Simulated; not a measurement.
# Co4B4Gd2, a composed functional: a self-consistent calculation at fixed positions

Program: an electronic-structure code (development build), plane waves with its own PAW datasets. The cell is a known structure type with other elements put in, at an estimated volume. It was generated, and needn't be a real material.

## Input

Lengths are in Å, energies in eV and positions fractional. Keys for the starting density, mixing and convergence are left out.

```yaml
crystal:
  lattice:
    - [4.32900225, 2.6758385, 0.0]
    - [4.32900225, -2.6758385, 0.0]
    - [-0.0546593, -2.6758385, -5.68668492]
  atoms:
    - { symbol: Co, position: [0.522, 0.5345, 0.8001] }
    - { symbol: Co, position: [0.1654, 0.2781, 0.6999] }
    - { symbol: Co, position: [0.478, 0.4655, 0.1999] }
    - { symbol: Co, position: [0.8346, 0.7219, 0.3001] }
    - { symbol: B, position: [0.475, 0.845, 0.978] }
    - { symbol: B, position: [0.677, 0.503, 0.522] }
    - { symbol: B, position: [0.525, 0.155, 0.022] }
    - { symbol: B, position: [0.323, 0.497, 0.478] }
    - { symbol: Gd, position: [0.8697, 0.8803, 0.75] }
    - { symbol: Gd, position: [0.1303, 0.1197, 0.25] }
kpoints:
  mp_grid: { grid: [4, 4, 3], shift: [0.0, 0.0, 0.0] }
magnetization:
  spin_polarized: false
scf:
  occupations: { method: fermi_dirac }
  lower_state_search: standard
hamiltonian:
  pseudopotentials: { kind: paw }
  xc: { exchange: r2scan, correlation: pbesol }
basis:
  ecutwfc: 500
```

## Result

- Free energy: -39873.6659 eV per cell, -3987.3666 eV per atom (its zero depends on the PAW datasets)
- Energy extrapolated to zero smearing: -39873.4382 eV per cell
- Valence electrons: 116
- k-points at the start of the run: 26
- Spin: not polarised

Electrons near each atom are the smooth valence density's integral over a sphere (radii in Å: Co 1.39, B 1.15, Gd 1.40). The spheres may overlap, only waves up to 11 Å⁻¹ are summed, and the values aren't ionic charges.

| Atom | Electrons |
|---|---|
| Co 1 | 17.09 |
| Co 2 | 17.09 |
| Co 3 | 17.09 |
| Co 4 | 17.09 |
| B 5 | 3.03 |
| B 6 | 3.03 |
| B 7 | 3.03 |
| B 8 | 3.03 |
| Gd 9 | 15.86 |
| Gd 10 | 15.86 |

Long-wave Fourier components of the smooth valence density, as its integral over the cell times exp(-iG·r), in electrons:

| h k l | d, Å | Re | Im |
|---|---|---|---|
| 0 1 0 | 4.234 | -15.9 | 0.00 |
| 1 0 -1 | 4.234 | -15.9 | 0.00 |
| 0 1 1 | 4.219 | 1.78 | 0.00 |
| 1 0 0 | 4.219 | -1.78 | 0.00 |
| 1 1 -1 | 3.461 | 17.6 | 0.00 |
| 1 1 1 | 3.429 | 8.19 | 0.00 |
| 0 1 -1 | 2.920 | -5.90 | 0.00 |
| 1 0 -2 | 2.920 | 5.90 | 0.00 |
| 0 1 2 | 2.906 | -11.2 | 0.00 |
| 1 0 1 | 2.906 | -11.2 | 0.00 |
| 0 0 2 | 2.843 | -55.0 | 0.00 |
| 1 -1 -1 | 2.676 | 16.7 | 0.00 |
| 1 2 0 | 2.483 | -34.8 | 0.00 |
| 2 1 -1 | 2.483 | 34.8 | 0.00 |

This state isn't known to be the ground state.
